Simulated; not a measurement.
# Co4Gd12, a composed functional: a self-consistent calculation at fixed positions

Program: an electronic-structure code (development build), plane waves with its own PAW datasets. The cell matches entry 1525352 of the Crystallography Open Database, at 1.023 times its volume per atom.

## Input

Lengths are in Å, energies in eV and positions fractional. Keys for the starting density, mixing and convergence are left out.

```yaml
crystal:
  lattice:
    - [7.10311134, 0.0, 0.0]
    - [0.0, 9.61186981, 0.0]
    - [0.0, 0.0, 6.36761186]
  atoms:
    - { symbol: Co, position: [0.388, 0.25, 0.4512] }
    - { symbol: Co, position: [0.112, 0.75, 0.9512] }
    - { symbol: Co, position: [0.888, 0.25, 0.0488] }
    - { symbol: Co, position: [0.612, 0.75, 0.5488] }
    - { symbol: Gd, position: [0.0416, 0.25, 0.6372] }
    - { symbol: Gd, position: [0.4584, 0.75, 0.1372] }
    - { symbol: Gd, position: [0.5416, 0.25, 0.8628] }
    - { symbol: Gd, position: [0.9584, 0.75, 0.3628] }
    - { symbol: Gd, position: [0.1758, 0.0651, 0.1738] }
    - { symbol: Gd, position: [0.3242, 0.9349, 0.6738] }
    - { symbol: Gd, position: [0.6758, 0.4349, 0.3262] }
    - { symbol: Gd, position: [0.8242, 0.5651, 0.8262] }
    - { symbol: Gd, position: [0.8242, 0.9349, 0.8262] }
    - { symbol: Gd, position: [0.6758, 0.0651, 0.3262] }
    - { symbol: Gd, position: [0.3242, 0.5651, 0.6738] }
    - { symbol: Gd, position: [0.1758, 0.4349, 0.1738] }
kpoints:
  mp_grid: { grid: [3, 2, 3], shift: [0.5, 0.5, 0.0] }
magnetization:
  spin_polarized: false
scf:
  occupations: { method: cold, width: 0.0107 }
  lower_state_search: "off"
hamiltonian:
  pseudopotentials: { kind: paw }
  xc: { exchange: { rpbe: 0.42, slater: 0.58 }, correlation: lda }
basis:
  ecutwfc: 420
```

## Result

- Free energy: -131313.1690 eV per cell, -8207.0731 eV per atom (its zero depends on the PAW datasets)
- Energy extrapolated to zero smearing: -131313.1687 eV per cell
- Valence electrons: 284
- k-points at the start of the run: 4
- Spin: not polarised

Electrons near each atom are the smooth valence density's integral over a sphere (radii in Å: Co 1.39, Gd 1.40). The spheres may overlap, only waves up to 11 Å⁻¹ are summed, and the values aren't ionic charges.

| Atom | Electrons |
|---|---|
| Co 1 | 16.58 |
| Co 2 | 16.58 |
| Co 3 | 16.58 |
| Co 4 | 16.58 |
| Gd 5 | 15.90 |
| Gd 6 | 15.90 |
| Gd 7 | 15.90 |
| Gd 8 | 15.90 |
| Gd 9 | 15.90 |
| Gd 10 | 15.90 |
| Gd 11 | 15.90 |
| Gd 12 | 15.90 |
| Gd 13 | 15.90 |
| Gd 14 | 15.90 |
| Gd 15 | 15.90 |
| Gd 16 | 15.90 |

Long-wave Fourier components of the smooth valence density, as its integral over the cell times exp(-iG·r), in electrons:

| h k l | d, Å | Re | Im |
|---|---|---|---|
| 0 1 1 | 5.308 | -15.5 | 0.00 |
| 0 1 -1 | 5.308 | 15.5 | 0.00 |
| 0 2 0 | 4.806 | -39.6 | 0.00 |
| 1 0 1 | 4.741 | 31.7 | 0.00 |
| 1 0 -1 | 4.741 | 31.7 | 0.00 |
| 1 1 1 | 4.252 | 27.6 | 0.00 |
| 1 1 -1 | 4.252 | 27.6 | 0.00 |
| 1 -1 1 | 4.252 | -27.6 | 0.00 |
| 1 -1 -1 | 4.252 | -27.6 | 0.00 |
| 2 0 0 | 3.552 | -6.60 | 0.00 |
| 1 2 1 | 3.375 | 3.16 | 0.00 |
| 1 2 -1 | 3.375 | 3.16 | 0.00 |
| 1 -2 1 | 3.375 | 3.16 | 0.00 |
| 1 -2 -1 | 3.375 | 3.16 | 0.00 |

This state isn't known to be the ground state.
